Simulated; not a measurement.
# Eu2MgSiBi5, r2SCAN: a self-consistent calculation at fixed positions

Program: an electronic-structure code (development build), plane waves with its own PAW datasets. The cell is a crystal's, with a point defect. It was generated, and needn't be a real material.

## Input

Lengths are in Å, energies in eV and positions fractional. Keys for the starting density, mixing and convergence are left out.

```yaml
crystal:
  lattice:
    - [7.287555, -0.00056, 0.001771]
    - [-3.644262, 6.319404, 0.00419]
    - [0.001319, 0.004364, 5.430397]
  atoms:
    - { symbol: Eu, position: [0.3085, 0.66911, 0.290899] }
    - { symbol: Eu, position: [0.689622, 0.339518, 0.752273] }
    - { symbol: Mg, position: [0.996366, 0.006744, 0.025297] }
    - { symbol: Si, position: [0.824543, 0.180488, 0.22899] }
    - { symbol: Bi, position: [0.810117, 0.632682, 0.258734] }
    - { symbol: Bi, position: [0.374974, 0.184985, 0.254006] }
    - { symbol: Bi, position: [0.215652, 0.842993, 0.772305] }
    - { symbol: Bi, position: [0.631478, 0.817542, 0.772158] }
    - { symbol: Bi, position: [0.196941, 0.379219, 0.727752] }
kpoints:
  mp_grid: { grid: [3, 3, 4], shift: [0.0, 0.0, 0.5] }
magnetization:
  spin_polarized: false
scf:
  occupations: { method: fermi_dirac }
  lower_state_search: standard
hamiltonian:
  pseudopotentials: { kind: paw }
  xc: r2scan
basis:
  ecutwfc: 500
```

## Result

- Free energy: -82166.8117 eV per cell, -9129.6457 eV per atom (its zero depends on the PAW datasets)
- Energy extrapolated to zero smearing: -82166.6406 eV per cell
- Valence electrons: 123
- k-points at the start of the run: 18
- Spin: not polarised

Electrons near each atom are the smooth valence density's integral over a sphere (radii in Å: Eu 1.40, Mg 1.40, Si 1.40, Bi 1.40). The spheres may overlap, only waves up to 11 Å⁻¹ are summed, and the values aren't ionic charges.

| Atom | Electrons |
|---|---|
| Eu 1 | 14.76 |
| Eu 2 | 14.70 |
| Mg 3 | 9.32 |
| Si 4 | 2.96 |
| Bi 5 | 12.94 |
| Bi 6 | 12.92 |
| Bi 7 | 12.96 |
| Bi 8 | 12.92 |
| Bi 9 | 12.92 |

Long-wave Fourier components of the smooth valence density, as its integral over the cell times exp(-iG·r), in electrons:

| h k l | d, Å | Re | Im |
|---|---|---|---|
| 0 1 0 | 6.319 | -4.95 | 8.46 |
| 1 -1 0 | 6.314 | 0.96 | -6.69 |
| 1 0 0 | 6.313 | -6.19 | -9.41 |
| 0 0 1 | 5.430 | 6.32 | 8.02 |
| 0 1 1 | 4.122 | 17.9 | 2.31 |
| 1 0 1 | 4.119 | 2.29 | 3.78 |
| 1 -1 -1 | 4.118 | 18.4 | 4.88 |
| 1 -1 1 | 4.116 | -1.90 | -9.01 |
| 0 1 -1 | 4.115 | 6.45 | -2.53 |
| 1 0 -1 | 4.114 | 13.6 | 4.52 |
| 1 -2 0 | 3.647 | 19.9 | 2.57 |
| 1 1 0 | 3.647 | 5.07 | -2.54 |
| 2 -1 0 | 3.644 | 20.6 | 6.71 |
| 0 2 0 | 3.160 | -18.0 | 6.86 |

This state isn't known to be the ground state.
